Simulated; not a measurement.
# Pb3Ce, a composed functional: a self-consistent calculation at fixed positions

Program: an electronic-structure code (development build), plane waves with its own PAW datasets. The cell is a known structure type with other elements put in, at an estimated volume. It was generated, and needn't be a real material.

## Input

Lengths are in Å, energies in eV and positions fractional. Keys for the starting density, mixing and convergence are left out.

```yaml
crystal:
  lattice:
    - [4.818137, 0.0, 0.0]
    - [0.0, 4.818137, 0.0]
    - [0.0, 0.0, 4.818137]
  atoms:
    - { symbol: Pb, position: [0.0, 0.5, 0.5] }
    - { symbol: Pb, position: [0.5, 0.0, 0.5] }
    - { symbol: Pb, position: [0.5, 0.5, 0.0] }
    - { symbol: Ce, position: [0.0, 0.0, 0.0] }
kpoints:
  mp_grid: { grid: [2, 2, 2], shift: [0, 0, 0] }
magnetization:
  spin_polarized: false
scf:
  occupations: { method: fermi_dirac }
hamiltonian:
  pseudopotentials: { kind: paw }
  xc: { exchange: pbesol, correlation: pbesol, exx: { coeff: 0.376 } }
basis:
  ecutwfc: 420
```

## Result

The hybrid ran on the mesh above. Its free energy and density were then corrected to a 4×4×4 mesh, by adding the change that a PBEsol run showed between the two meshes.

- Free energy: -41983.7988 eV per cell, -10495.9497 eV per atom (its zero depends on the PAW datasets)
- Valence electrons: 54
- Spin: not polarised

Electrons near each atom are the smooth valence density's integral over a sphere (radii in Å: Pb 1.40, Ce 1.40). The spheres may overlap, only waves up to 11 Å⁻¹ are summed, and the values aren't ionic charges.

| Atom | Electrons |
|---|---|
| Pb 1 | 12.08 |
| Pb 2 | 12.08 |
| Pb 3 | 12.09 |
| Ce 4 | 9.18 |

Long-wave Fourier components of the smooth valence density, as its integral over the cell times exp(-iG·r), in electrons:

| h k l | d, Å | Re | Im |
|---|---|---|---|
| 0 0 1 | 4.818 | -2.84 | 0.00 |
| 0 1 0 | 4.818 | -2.76 | 0.00 |
| 1 0 0 | 4.818 | -2.76 | 0.00 |
| 0 1 1 | 3.407 | -3.20 | 0.00 |
| 0 1 -1 | 3.407 | -3.20 | 0.00 |
| 1 0 1 | 3.407 | -3.20 | 0.00 |
| 1 0 -1 | 3.407 | -3.20 | 0.00 |
| 1 1 0 | 3.407 | -3.15 | 0.00 |
| 1 -1 0 | 3.407 | -3.15 | 0.00 |
| 1 1 1 | 2.782 | 24.4 | 0.00 |
| 1 1 -1 | 2.782 | 24.4 | 0.00 |
| 1 -1 1 | 2.782 | 24.4 | 0.00 |
| 1 -1 -1 | 2.782 | 24.4 | 0.00 |
| 0 0 2 | 2.409 | 19.9 | 0.00 |

A later search on this cell and these settings reached a lower state, so the state above isn't the ground state.
